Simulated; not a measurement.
# Hf4Si4Se4, PBE: a self-consistent calculation at fixed positions

Program: an electronic-structure code (development build), plane waves with its own PAW datasets. The cell is strained, with displaced atoms. It was generated, and needn't be a real material.

## Input

Lengths are in Å, energies in eV and positions fractional. Keys for the starting density, mixing and convergence are left out.

```yaml
crystal:
  lattice:
    - [7.362421, 0.004352, 0.001506]
    - [0.002176, 3.601689, 0.090001]
    - [3.682937, 0.208459, 8.246203]
  atoms:
    - { symbol: Hf, position: [0.4233, 0.539853, 0.23977] }
    - { symbol: Hf, position: [0.870408, 0.46297, 0.259524] }
    - { symbol: Hf, position: [0.385874, 0.990178, 0.734048] }
    - { symbol: Hf, position: [0.881053, 0.03016, 0.721601] }
    - { symbol: Si, position: [0.962649, 0.042519, 0.062605] }
    - { symbol: Si, position: [0.492043, 0.081798, 0.97622] }
    - { symbol: Si, position: [0.252552, 0.479734, 0.017518] }
    - { symbol: Si, position: [0.698169, 0.492705, 0.004595] }
    - { symbol: Se, position: [0.144927, 0.514173, 0.630327] }
    - { symbol: Se, position: [0.668411, 0.51267, 0.626847] }
    - { symbol: Se, position: [0.025098, 0.019675, 0.428883] }
    - { symbol: Se, position: [0.560752, 0.010581, 0.409413] }
kpoints:
  mp_grid: { grid: [3, 5, 3], shift: [0.0, 0.0, 0.5] }
magnetization:
  spin_polarized: false
scf:
  occupations: { method: fermi_dirac }
  lower_state_search: "off"
hamiltonian:
  pseudopotentials: { kind: paw }
  xc: pbe
basis:
  ecutwfc: 420
```

## Result

- Free energy: -87310.1319 eV per cell, -7275.8443 eV per atom (its zero depends on the PAW datasets)
- Energy extrapolated to zero smearing: -87310.0828 eV per cell
- Valence electrons: 184
- k-points at the start of the run: 23
- Spin: not polarised

Electrons near each atom are the smooth valence density's integral over a sphere (radii in Å: Hf 1.40, Si 1.40, Se 1.40). The spheres may overlap, only waves up to 11 Å⁻¹ are summed, and the values aren't ionic charges.

| Atom | Electrons |
|---|---|
| Hf 1 | 24.09 |
| Hf 2 | 24.26 |
| Hf 3 | 24.04 |
| Hf 4 | 24.26 |
| Si 5 | 3.63 |
| Si 6 | 3.89 |
| Si 7 | 3.60 |
| Si 8 | 3.81 |
| Se 9 | 15.29 |
| Se 10 | 15.35 |
| Se 11 | 15.27 |
| Se 12 | 15.26 |

Long-wave Fourier components of the smooth valence density, as its integral over the cell times exp(-iG·r), in electrons:

| h k l | d, Å | Re | Im |
|---|---|---|---|
| 0 0 1 | 8.238 | -40.4 | 5.42 |
| 1 0 1 | 6.723 | -0.49 | -1.26 |
| 1 0 0 | 6.721 | -3.59 | 11.5 |
| 1 0 2 | 4.403 | 3.97 | -6.86 |
| 1 0 -1 | 4.401 | -13.1 | -10.3 |
| 0 0 2 | 4.119 | -60.4 | -16.9 |
| 2 0 1 | 3.681 | -3.82 | -2.23 |
| 0 1 0 | 3.598 | 0.38 | -4.04 |
| 2 0 2 | 3.361 | -3.57 | -51.4 |
| 2 0 0 | 3.360 | 24.4 | 37.9 |
| 0 1 1 | 3.360 | -9.76 | 44.7 |
| 0 1 -1 | 3.239 | -9.62 | -43.0 |
| 1 1 1 | 3.201 | -6.45 | -6.50 |
| 1 -1 0 | 3.198 | -5.54 | 7.73 |

This state isn't known to be the ground state.
